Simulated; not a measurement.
# Rb2O4Yb2, PBE: a self-consistent calculation at fixed positions

Program: an electronic-structure code (development build), plane waves with its own PAW datasets. The cell is a slab in vacuum. It was generated, and needn't be a real material.

## Input

Lengths are in Å, energies in eV and positions fractional. Keys for the starting density, mixing and convergence are left out.

```yaml
crystal:
  lattice:
    - [6.781357, 0.0, 0.0]
    - [-0.757062, 3.369363, 0.0]
    - [0.0, 0.0, 18.871249]
  atoms:
    - { symbol: Rb, position: [0.030401, 0.965502, 0.016385] }
    - { symbol: Rb, position: [0.963112, 0.368078, 0.180139] }
    - { symbol: O, position: [0.650068, 0.426469, 0.03955] }
    - { symbol: O, position: [0.57022, 0.877364, 0.22032] }
    - { symbol: O, position: [0.275601, 0.201999, 0.149451] }
    - { symbol: O, position: [0.257408, 0.568239, 0.303474] }
    - { symbol: Yb, position: [0.466552, 0.72725, 0.096137] }
    - { symbol: Yb, position: [0.418733, 0.237263, 0.260493] }
kpoints:
  mp_grid: { grid: [3, 5, 1], shift: [0.0, 0.0, 0.0] }
magnetization:
  spin_polarized: false
scf:
  occupations: { method: fermi_dirac }
  lower_state_search: "off"
hamiltonian:
  pseudopotentials: { kind: paw }
  xc: pbe
basis:
  ecutwfc: 420
```

## Result

- Free energy: -36398.0965 eV per cell, -4549.7621 eV per atom (its zero depends on the PAW datasets)
- Energy extrapolated to zero smearing: -36397.9072 eV per cell
- Valence electrons: 90
- k-points at the start of the run: 8
- Spin: not polarised

Electrons near each atom are the smooth valence density's integral over a sphere (radii in Å: Rb 1.40, O 0.95, Yb 1.40). The spheres may overlap, only waves up to 11 Å⁻¹ are summed, and the values aren't ionic charges.

| Atom | Electrons |
|---|---|
| Rb 1 | 7.47 |
| Rb 2 | 7.55 |
| O 3 | 5.56 |
| O 4 | 5.68 |
| O 5 | 5.66 |
| O 6 | 5.59 |
| Yb 7 | 22.17 |
| Yb 8 | 22.61 |

Long-wave Fourier components of the smooth valence density, as the integral over the cell of the density times exp(-iG·r), in electrons:

| h k l | d, Å | Re | Im |
|---|---|---|---|
| 0 0 1 | 18.871 | 38.7 | -63.8 |
| 0 0 2 | 9.436 | -18.4 | -33.2 |
| 1 0 0 | 6.616 | -35.8 | -19.1 |
| 0 0 3 | 6.290 | -0.47 | 1.87 |
| 1 0 1 | 6.244 | -29.3 | 30.5 |
| 1 0 -1 | 6.244 | 7.23 | -30.2 |
| 1 0 2 | 5.417 | 14.7 | 28.8 |
| 1 0 -2 | 5.417 | 15.7 | 0.02 |
| 0 0 4 | 4.718 | 12.7 | -17.8 |
| 1 0 3 | 4.559 | 8.94 | -1.11 |
| 1 0 -3 | 4.559 | -4.82 | -0.32 |
| 1 0 4 | 3.841 | -9.37 | 18.6 |
| 1 0 -4 | 3.841 | 3.91 | -18.2 |
| 0 0 5 | 3.774 | -14.5 | -21.3 |

This state isn't known to be the ground state.
